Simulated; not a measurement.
# Tb2O4, PBE: a self-consistent calculation at fixed positions

Program: an electronic-structure code (development build), plane waves with its own PAW datasets. The cell is a known structure type with other elements put in, at an estimated volume. It was generated, and needn't be a real material.

## Input

Lengths are in Å, energies in eV and positions fractional. Keys for the starting density, mixing and convergence are left out.

```yaml
crystal:
  lattice:
    - [2.56516998, 2.56516998, 0.0]
    - [-2.56516998, 2.56516998, 0.0]
    - [0.0, 0.0, 5.13033996]
  atoms:
    - { symbol: Tb, position: [0.0, 0.0, 0.0], spin: 7.0 }
    - { symbol: Tb, position: [0.5, 0.5, 0.5], spin: -7.0 }
    - { symbol: O, position: [0.5, 0.0, 0.25] }
    - { symbol: O, position: [0.0, 0.5, 0.75] }
    - { symbol: O, position: [0.5, 0.0, 0.75] }
    - { symbol: O, position: [0.0, 0.5, 0.25] }
kpoints:
  mp_grid: { grid: [5, 5, 4], shift: [0.0, 0.0, 0.5] }
magnetization:
  spin_polarized: true
scf:
  occupations: { method: gaussian, width: 0.0675 }
hamiltonian:
  pseudopotentials: { kind: paw }
  xc: pbe
basis:
  ecutwfc: 420
```

## Result

- Free energy: -22165.0520 eV per cell, -3694.1753 eV per atom (its zero depends on the PAW datasets)
- Energy extrapolated to zero smearing: -22165.0520 eV per cell
- Valence electrons: 62
- k-points at the start of the run: 12
- Spin: collinear
- Total spin moment of the cell: about 0.0 μB

Electrons near each atom are the smooth valence density's integral over a sphere (radii in Å: Tb 1.40, O 0.95). The spheres may overlap, only waves up to 11 Å⁻¹ are summed, and the values aren't ionic charges. The spin moments are the program's own, from other spheres that don't overlap.

| Atom | Electrons | Spin moment, μB |
|---|---|---|
| Tb 1 | 17.11 | 6.24 |
| Tb 2 | 17.11 | -6.24 |
| O 3 | 5.76 | 0.00 |
| O 4 | 5.76 | 0.00 |
| O 5 | 5.76 | 0.00 |
| O 6 | 5.76 | 0.00 |

Long-wave Fourier components of the smooth valence density, as its integral over the cell times exp(-iG·r), in electrons:

| h k l | d, Å | Re | Im |
|---|---|---|---|
| 0 1 1 | 2.962 | 22.7 | 0.00 |
| 0 1 -1 | 2.962 | 22.7 | 0.00 |
| 1 0 1 | 2.962 | 22.7 | 0.00 |
| 1 0 -1 | 2.962 | 22.7 | 0.00 |
| 1 -1 0 | 2.565 | 3.79 | 0.00 |
| 0 0 2 | 2.565 | 3.78 | 0.00 |
| 1 1 0 | 2.565 | 3.79 | 0.00 |
| 1 -1 2 | 1.814 | 23.4 | 0.00 |
| 1 -1 -2 | 1.814 | 23.4 | 0.00 |
| 2 0 0 | 1.814 | 23.4 | 0.00 |
| 0 2 0 | 1.814 | 23.4 | 0.00 |
| 1 1 2 | 1.814 | 23.4 | 0.00 |
| 1 1 -2 | 1.814 | 23.4 | 0.00 |
| 2 -1 1 | 1.547 | 9.61 | 0.00 |

This state isn't known to be the ground state. An open f shell has many self-consistent states, and a run often ends in a higher one.
